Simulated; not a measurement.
# NCa2H, PBE: a self-consistent calculation at fixed positions

Program: an electronic-structure code (development build), plane waves with its own PAW datasets. The cell is a known structure type with other elements put in, then strained and with its atoms displaced. It was generated, and needn't be a real material.

## Input

Lengths are in Å, energies in eV and positions fractional. Keys for the starting density, mixing and convergence are left out.

```yaml
crystal:
  lattice:
    - [3.659427, 0.001406, 0.027878]
    - [-1.828496, 3.174337, -0.063007]
    - [0.04649, -2.212824, 6.162073]
  atoms:
    - { symbol: "N", position: [0.518388, 0.012221, 0.513791] }
    - { symbol: Ca, position: [0.246936, 0.512915, 0.739201] }
    - { symbol: Ca, position: [0.72879, 0.505167, 0.29822] }
    - { symbol: H, position: [0.983006, 0.961551, 0.968777] }
kpoints:
  mp_grid: { grid: [6, 6, 3], shift: [0.0, 0.0, 0.0] }
magnetization:
  spin_polarized: false
scf:
  occupations: { method: fermi_dirac }
  lower_state_search: "off"
hamiltonian:
  pseudopotentials: { kind: paw }
  xc: pbe
basis:
  ecutwfc: 420
```

## Result

- Free energy: -4036.4607 eV per cell, -1009.1152 eV per atom (its zero depends on the PAW datasets)
- Energy extrapolated to zero smearing: -4036.4605 eV per cell
- Valence electrons: 26
- k-points at the start of the run: 56
- Spin: not polarised

Electrons near each atom are the smooth valence density's integral over a sphere (radii in Å: N 1.02, Ca 1.40, H 0.66). The spheres may overlap, only waves up to 11 Å⁻¹ are summed, and the values aren't ionic charges.

| Atom | Electrons |
|---|---|
| N 1 | 4.68 |
| Ca 2 | 8.51 |
| Ca 3 | 8.53 |
| H 4 | 0.61 |

Long-wave Fourier components of the smooth valence density, as its integral over the cell times exp(-iG·r), in electrons:

| h k l | d, Å | Re | Im |
|---|---|---|---|
| 0 0 1 | 6.127 | -7.04 | 1.00 |
| 0 1 -1 | 3.144 | -0.45 | 0.16 |
| 1 0 0 | 3.124 | -3.51 | 0.47 |
| 1 -1 0 | 3.107 | -2.48 | 0.10 |
| 0 0 2 | 3.063 | -6.15 | 2.21 |
| 1 -1 1 | 3.022 | -6.89 | -0.57 |
| 1 0 -1 | 3.000 | -6.43 | -2.29 |
| 0 1 0 | 2.972 | -6.93 | 0.56 |
| 0 1 -2 | 2.650 | 13.0 | 1.85 |
| 1 0 1 | 2.607 | 13.5 | -0.82 |
| 1 -1 -1 | 2.574 | 13.0 | 2.28 |
| 1 -1 2 | 2.435 | 0.98 | 0.41 |
| 1 0 -2 | 2.404 | 1.52 | 0.83 |
| 0 1 1 | 2.366 | -0.65 | 0.43 |

This state isn't known to be the ground state.
